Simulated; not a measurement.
# H6O4Li2, PBE: a self-consistent calculation at fixed positions

Program: an electronic-structure code (development build), plane waves with its own PAW datasets. The cell is disordered. It was generated, and needn't be a real material.

## Input

Lengths are in Å, energies in eV and positions fractional. Keys for the starting density, mixing and convergence are left out.

```yaml
crystal:
  lattice:
    - [5.271115, -0.227613, 0.441777]
    - [0.106587, 4.335652, 0.07836]
    - [0.215637, 0.090378, 4.154603]
  atoms:
    - { symbol: H, position: [0.182259, 0.271438, 0.307712] }
    - { symbol: H, position: [0.154072, 0.461058, 0.867141] }
    - { symbol: H, position: [0.219885, 0.798871, 0.306729] }
    - { symbol: H, position: [0.702623, 0.539607, 0.152537] }
    - { symbol: O, position: [0.43037, 0.654702, 0.005925] }
    - { symbol: O, position: [0.969034, 0.891531, 0.071948] }
    - { symbol: Li, position: [0.822378, 0.57507, 0.631138] }
    - { symbol: Li, position: [0.559011, 0.080756, 0.329479] }
    - { symbol: H, position: [0.09054, 0.552435, 0.188105] }
    - { symbol: H, position: [0.928551, 0.297516, 0.155865] }
    - { symbol: O, position: [0.124998, 0.014848, 0.628243] }
    - { symbol: O, position: [0.372446, 0.558116, 0.543131] }
kpoints:
  mp_grid: { grid: [4, 4, 5], shift: [0.5, 0.5, 0.5] }
magnetization:
  spin_polarized: false
scf:
  occupations: { method: fermi_dirac }
  lower_state_search: "off"
hamiltonian:
  pseudopotentials: { kind: paw }
  xc: pbe
basis:
  ecutwfc: 420
```

## Result

- Free energy: -2758.6770 eV per cell, -229.8898 eV per atom (its zero depends on the PAW datasets)
- Energy extrapolated to zero smearing: -2758.6165 eV per cell
- Valence electrons: 36
- k-points at the start of the run: 40
- Spin: not polarised

Electrons near each atom are the smooth valence density's integral over a sphere (radii in Å: H 0.66, O 0.95, Li 1.40). The spheres may overlap, only waves up to 11 Å⁻¹ are summed, and the values aren't ionic charges.

| Atom | Electrons |
|---|---|
| H 1 | 0.48 |
| H 2 | 0.43 |
| H 3 | 0.45 |
| H 4 | 0.48 |
| O 5 | 5.34 |
| O 6 | 5.36 |
| Li 7 | 2.49 |
| Li 8 | 2.49 |
| H 9 | 0.52 |
| H 10 | 0.52 |
| O 11 | 5.33 |
| O 12 | 5.34 |

Long-wave Fourier components of the smooth valence density, as its integral over the cell times exp(-iG·r), in electrons:

| h k l | d, Å | Re | Im |
|---|---|---|---|
| 1 0 0 | 5.245 | 1.46 | -7.58 |
| 0 1 0 | 4.333 | -0.78 | 8.33 |
| 0 0 1 | 4.120 | -0.14 | -0.36 |
| 1 0 1 | 3.475 | 4.35 | 4.38 |
| 1 -1 0 | 3.378 | 7.70 | 2.22 |
| 1 1 0 | 3.304 | 10.6 | -0.80 |
| 0 1 1 | 3.053 | 0.52 | 3.38 |
| 1 0 -1 | 3.047 | -1.22 | 2.36 |
| 0 1 -1 | 2.922 | 1.15 | 5.68 |
| 1 1 1 | 2.740 | 5.70 | 2.63 |
| 1 -1 1 | 2.683 | 1.62 | 5.11 |
| 2 0 0 | 2.623 | 5.57 | 3.55 |
| 1 -1 -1 | 2.547 | -0.50 | -0.94 |
| 1 1 -1 | 2.441 | -2.38 | -0.22 |

This state isn't known to be the ground state.
